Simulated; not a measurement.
# Sn2Ta6, a composed functional: a self-consistent calculation at fixed positions

Program: an electronic-structure code (development build), plane waves with its own PAW datasets. The cell matches entry 4123983 of the Crystallography Open Database, at 0.996 times its volume per atom.

## Input

Lengths are in Å, energies in eV and positions fractional. Keys for the starting density, mixing and convergence are left out.

```yaml
crystal:
  lattice:
    - [5.268021, 0.0, 0.0]
    - [0.0, 5.268021, 0.0]
    - [0.0, 0.0, 5.268021]
  atoms:
    - { symbol: Sn, position: [0.0, 0.0, 0.0] }
    - { symbol: Sn, position: [0.5, 0.5, 0.5] }
    - { symbol: Ta, position: [0.25, 0.0, 0.5] }
    - { symbol: Ta, position: [0.5, 0.75, 0.0] }
    - { symbol: Ta, position: [0.75, 0.0, 0.5] }
    - { symbol: Ta, position: [0.5, 0.25, 0.0] }
    - { symbol: Ta, position: [0.0, 0.5, 0.75] }
    - { symbol: Ta, position: [0.0, 0.5, 0.25] }
kpoints:
  mp_grid: { grid: [2, 2, 2], shift: [0, 0, 0] }
magnetization:
  spin_polarized: false
scf:
  occupations: { method: fermi_dirac }
hamiltonian:
  pseudopotentials: { kind: paw }
  xc:
    exchange: hjs_pbesol
    correlation: pbesol
    exx: { coeff: 0.271, omega: 0.294 }
basis:
  ecutwfc: 420
```

## Result

The hybrid ran on the mesh above. Its free energy and density were then corrected to a 4×4×4 mesh, by adding the change that a PBEsol run showed between the two meshes.

- Free energy: -71006.8943 eV per cell, -8875.8618 eV per atom (its zero depends on the PAW datasets)
- Valence electrons: 106
- k-points at the start of the run: 4
- Spin: not polarised

Electrons near each atom are the smooth valence density's integral over a sphere (radii in Å: Sn 1.40, Ta 1.40). The spheres may overlap, only waves up to 11 Å⁻¹ are summed, and the values aren't ionic charges.

| Atom | Electrons |
|---|---|
| Sn 1 | 12.65 |
| Sn 2 | 12.65 |
| Ta 3 | 11.30 |
| Ta 4 | 11.30 |
| Ta 5 | 11.30 |
| Ta 6 | 11.30 |
| Ta 7 | 11.30 |
| Ta 8 | 11.30 |

Long-wave Fourier components of the smooth valence density, as its integral over the cell times exp(-iG·r), in electrons:

| h k l | d, Å | Re | Im |
|---|---|---|---|
| 0 1 1 | 3.725 | 2.83 | 0.00 |
| 0 1 -1 | 3.725 | 2.83 | 0.00 |
| 1 0 1 | 3.725 | 2.83 | 0.00 |
| 1 0 -1 | 3.725 | 2.83 | 0.00 |
| 1 1 0 | 3.725 | 2.83 | 0.00 |
| 1 -1 0 | 3.725 | 2.83 | 0.00 |
| 0 0 2 | 2.634 | 25.6 | 0.00 |
| 0 2 0 | 2.634 | 25.6 | 0.00 |
| 2 0 0 | 2.634 | 25.6 | 0.00 |
| 0 1 2 | 2.356 | 18.3 | 0.00 |
| 0 1 -2 | 2.356 | 18.3 | 0.00 |
| 0 2 1 | 2.356 | -18.3 | 0.00 |
| 0 2 -1 | 2.356 | -18.3 | 0.00 |
| 1 0 2 | 2.356 | -18.3 | 0.00 |

This state isn't known to be the ground state.
